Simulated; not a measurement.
# PNa3F8, a composed functional: a self-consistent calculation at fixed positions

Program: an electronic-structure code (development build), plane waves with its own PAW datasets. The cell is a crystal's, with a point defect. It was generated, and needn't be a real material.

## Input

Lengths are in Å, energies in eV and positions fractional. Keys for the starting density, mixing and convergence are left out.

```yaml
crystal:
  lattice:
    - [-0.029229, 5.312974, -0.019804]
    - [5.356033, -0.029229, -0.000875]
    - [2.664274, 2.661613, -5.318156]
  atoms:
    - { symbol: P, position: [0.002581, 0.944377, 0.037569] }
    - { symbol: Na, position: [0.24348, 0.746945, 0.528493] }
    - { symbol: Na, position: [0.754684, 0.245936, 0.513089] }
    - { symbol: Na, position: [0.476424, 0.507699, 0.001116] }
    - { symbol: F, position: [0.381154, 0.391067, 0.733546] }
    - { symbol: F, position: [0.355031, 0.903944, 0.779154] }
    - { symbol: F, position: [0.869592, 0.864837, 0.756043] }
    - { symbol: F, position: [0.896917, 0.357439, 0.705869] }
    - { symbol: F, position: [0.687639, 0.122182, 0.197998] }
    - { symbol: F, position: [0.625037, 0.658436, 0.241296] }
    - { symbol: F, position: [0.112156, 0.675832, 0.19459] }
    - { symbol: F, position: [0.071114, 0.110504, 0.258009] }
kpoints:
  mp_grid: { grid: [4, 4, 4], shift: [0.5, 0.0, 0.0] }
magnetization:
  spin_polarized: false
scf:
  occupations: { method: methfessel_paxton, width: 0.083 }
  lower_state_search: "off"
hamiltonian:
  pseudopotentials: { kind: paw }
  xc: { exchange: r2scan, correlation: pbesol }
basis:
  ecutwfc: 500
```

## Result

- Free energy: -11724.2106 eV per cell, -977.0176 eV per atom (its zero depends on the PAW datasets)
- Energy extrapolated to zero smearing: -11724.2112 eV per cell
- Valence electrons: 88
- k-points at the start of the run: 32
- Spin: not polarised

Electrons near each atom are the smooth valence density's integral over a sphere (radii in Å: P 1.39, Na 1.40, F 0.96). The spheres may overlap, only waves up to 11 Å⁻¹ are summed, and the values aren't ionic charges.

| Atom | Electrons |
|---|---|
| P 1 | 4.75 |
| Na 2 | 8.42 |
| Na 3 | 8.64 |
| Na 4 | 8.36 |
| F 5 | 6.64 |
| F 6 | 6.68 |
| F 7 | 6.64 |
| F 8 | 6.64 |
| F 9 | 6.65 |
| F 10 | 6.67 |
| F 11 | 6.80 |
| F 12 | 6.67 |

Long-wave Fourier components of the smooth valence density, as its integral over the cell times exp(-iG·r), in electrons:

| h k l | d, Å | Re | Im |
|---|---|---|---|
| 0 0 1 | 5.308 | -1.46 | 1.97 |
| 0 1 1 | 4.782 | -0.01 | 1.87 |
| 0 1 0 | 4.781 | -1.34 | 3.09 |
| 1 0 1 | 4.765 | -1.51 | -4.91 |
| 1 0 0 | 4.737 | 0.20 | 1.63 |
| 1 -1 0 | 3.793 | -4.29 | 3.63 |
| 1 1 1 | 3.751 | -5.30 | 1.33 |
| 1 -1 1 | 3.093 | 20.8 | -2.75 |
| 1 -1 -1 | 3.079 | 15.4 | 2.52 |
| 1 1 2 | 3.071 | 23.9 | -3.42 |
| 1 1 0 | 3.055 | 25.7 | 1.42 |
| 1 0 2 | 2.955 | -5.61 | -6.09 |
| 0 1 2 | 2.953 | -10.1 | 2.69 |
| 0 1 -1 | 2.952 | -5.11 | 6.38 |

This state isn't known to be the ground state.
